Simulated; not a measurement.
# F6Rb2KCr, r2SCAN: a self-consistent calculation at fixed positions

Program: an electronic-structure code (development build), plane waves with its own PAW datasets. The cell is strained, with displaced atoms. It was generated, and needn't be a real material.

## Input

Lengths are in Å, energies in eV and positions fractional. Keys for the starting density, mixing and convergence are left out.

```yaml
crystal:
  lattice:
    - [0.009254, 4.353194, 4.355365]
    - [4.332491, -0.001244, 4.365863]
    - [4.332173, 4.363374, -0.000926]
  atoms:
    - { symbol: F, position: [0.73477, 0.258117, 0.208775] }
    - { symbol: F, position: [0.231483, 0.768421, 0.23025] }
    - { symbol: F, position: [0.219771, 0.758507, 0.803576] }
    - { symbol: F, position: [0.80067, 0.200072, 0.744987] }
    - { symbol: F, position: [0.225134, 0.242444, 0.772112] }
    - { symbol: F, position: [0.82854, 0.789437, 0.21126] }
    - { symbol: Rb, position: [0.241081, 0.278349, 0.270558] }
    - { symbol: Rb, position: [0.773417, 0.705923, 0.718291] }
    - { symbol: K, position: [0.482374, 0.546826, 0.484492] }
    - { symbol: Cr, position: [0.977361, 0.053735, 0.980618] }
kpoints:
  mp_grid: { grid: [4, 4, 4], shift: [0.0, 0.0, 0.0] }
magnetization:
  spin_polarized: false
scf:
  occupations: { method: gaussian, width: 0.0256 }
  lower_state_search: "off"
hamiltonian:
  pseudopotentials: { kind: paw }
  xc: r2scan
basis:
  ecutwfc: 500
```

## Result

- Free energy: -16349.1521 eV per cell, -1634.9152 eV per atom (its zero depends on the PAW datasets)
- Energy extrapolated to zero smearing: -16349.1433 eV per cell
- Valence electrons: 83
- k-points at the start of the run: 36
- Spin: not polarised

Electrons near each atom are the smooth valence density's integral over a sphere (radii in Å: F 0.96, Rb 1.40, K 1.40, Cr 1.40). The spheres may overlap, only waves up to 11 Å⁻¹ are summed, and the values aren't ionic charges.

| Atom | Electrons |
|---|---|
| F 1 | 6.76 |
| F 2 | 6.73 |
| F 3 | 6.73 |
| F 4 | 6.76 |
| F 5 | 6.74 |
| F 6 | 6.77 |
| Rb 7 | 7.46 |
| Rb 8 | 7.47 |
| K 9 | 8.03 |
| Cr 10 | 14.20 |

Long-wave Fourier components of the smooth valence density, as its integral over the cell times exp(-iG·r), in electrons:

| h k l | d, Å | Re | Im |
|---|---|---|---|
| 0 1 0 | 5.027 | 5.96 | -1.73 |
| 0 0 1 | 5.026 | 9.31 | 0.66 |
| 1 1 1 | 5.025 | 15.7 | -0.68 |
| 1 0 0 | 5.011 | 13.3 | -0.22 |
| 1 1 0 | 4.361 | 20.1 | 0.73 |
| 1 0 1 | 4.359 | 17.7 | 4.45 |
| 0 1 1 | 4.328 | 19.1 | -1.84 |
| 0 1 -1 | 3.087 | 11.2 | -4.77 |
| 2 1 1 | 3.079 | 14.5 | 6.59 |
| 1 2 1 | 3.075 | 11.2 | 0.10 |
| 1 1 2 | 3.074 | 12.5 | -2.58 |
| 1 0 -1 | 3.068 | 13.8 | -2.16 |
| 1 -1 0 | 3.068 | 11.2 | 4.68 |
| 1 2 0 | 2.631 | 1.79 | 0.25 |

This state isn't known to be the ground state.
